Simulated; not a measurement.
# B5H9, r2SCAN: a self-consistent calculation at fixed positions

Program: an electronic-structure code (development build), plane waves with its own PAW datasets. The cell is strained, with displaced atoms. It was generated, and needn't be a real material.

## Input

Lengths are in Å, energies in eV and positions fractional. Keys for the starting density, mixing and convergence are left out.

```yaml
crystal:
  lattice:
    - [0.049678, 0.010178, 5.230613]
    - [3.556467, -3.57166, 2.64159]
    - [3.506662, 3.571532, -2.575477]
  atoms:
    - { symbol: B, position: [0.184631, 0.012836, 0.001774] }
    - { symbol: H, position: [0.085635, 0.334346, 0.317373] }
    - { symbol: H, position: [0.415101, 0.679946, 0.324458] }
    - { symbol: H, position: [0.107866, 0.669011, 0.681908] }
    - { symbol: H, position: [0.765991, 0.32553, 0.669846] }
    - { symbol: H, position: [0.428443, 0.010379, 0.997999] }
    - { symbol: B, position: [0.011264, 0.184726, 0.178583] }
    - { symbol: B, position: [0.163171, 0.822171, 0.170643] }
    - { symbol: B, position: [0.009638, 0.821227, 0.836628] }
    - { symbol: B, position: [0.826017, 0.16463, 0.821425] }
    - { symbol: H, position: [0.967626, 0.9963, 0.270308] }
    - { symbol: H, position: [0.982562, 0.71282, 0.993513] }
    - { symbol: H, position: [0.677435, 0.006438, 0.735129] }
    - { symbol: H, position: [0.707156, 0.269146, 0.983211] }
kpoints:
  mp_grid: { grid: [4, 4, 4], shift: [0.5, 0.0, 0.5] }
magnetization:
  spin_polarized: false
scf:
  occupations: { method: fermi_dirac }
  lower_state_search: "off"
hamiltonian:
  pseudopotentials: { kind: paw }
  xc: r2scan
basis:
  ecutwfc: 500
```

## Result

- Free energy: -925.4379 eV per cell, -66.1027 eV per atom (its zero depends on the PAW datasets)
- Energy extrapolated to zero smearing: -925.4379 eV per cell
- Valence electrons: 24
- k-points at the start of the run: 32
- Spin: not polarised

Electrons near each atom are the smooth valence density's integral over a sphere (radii in Å: B 1.15, H 0.66). The spheres may overlap, only waves up to 11 Å⁻¹ are summed, and the values aren't ionic charges.

| Atom | Electrons |
|---|---|
| B 1 | 4.14 |
| H 2 | 0.85 |
| H 3 | 0.78 |
| H 4 | 0.78 |
| H 5 | 0.75 |
| H 6 | 0.72 |
| B 7 | 3.76 |
| B 8 | 3.80 |
| B 9 | 3.83 |
| B 10 | 3.90 |
| H 11 | 0.77 |
| H 12 | 0.81 |
| H 13 | 0.73 |
| H 14 | 0.83 |

Long-wave Fourier components of the smooth valence density, as its integral over the cell times exp(-iG·r), in electrons:

| h k l | d, Å | Re | Im |
|---|---|---|---|
| 0 1 0 | 5.026 | 6.95 | -0.22 |
| 0 0 1 | 5.025 | 7.34 | 0.06 |
| 1 1 0 | 4.241 | 7.40 | -1.05 |
| 1 0 0 | 4.230 | 7.77 | -1.50 |
| 1 1 -1 | 4.214 | 7.45 | -1.32 |
| 1 0 -1 | 4.165 | 7.84 | -1.06 |
| 0 1 -1 | 3.577 | 4.30 | -0.12 |
| 0 1 1 | 3.531 | 4.40 | 0.11 |
| 1 0 1 | 2.738 | -1.40 | -1.27 |
| 1 1 1 | 2.731 | -1.75 | -0.50 |
| 1 2 -1 | 2.730 | -2.26 | -0.99 |
| 1 2 0 | 2.727 | -1.88 | -0.61 |
| 1 -1 0 | 2.718 | -1.78 | -0.88 |
| 1 1 -2 | 2.709 | -1.19 | -1.06 |

This state isn't known to be the ground state.
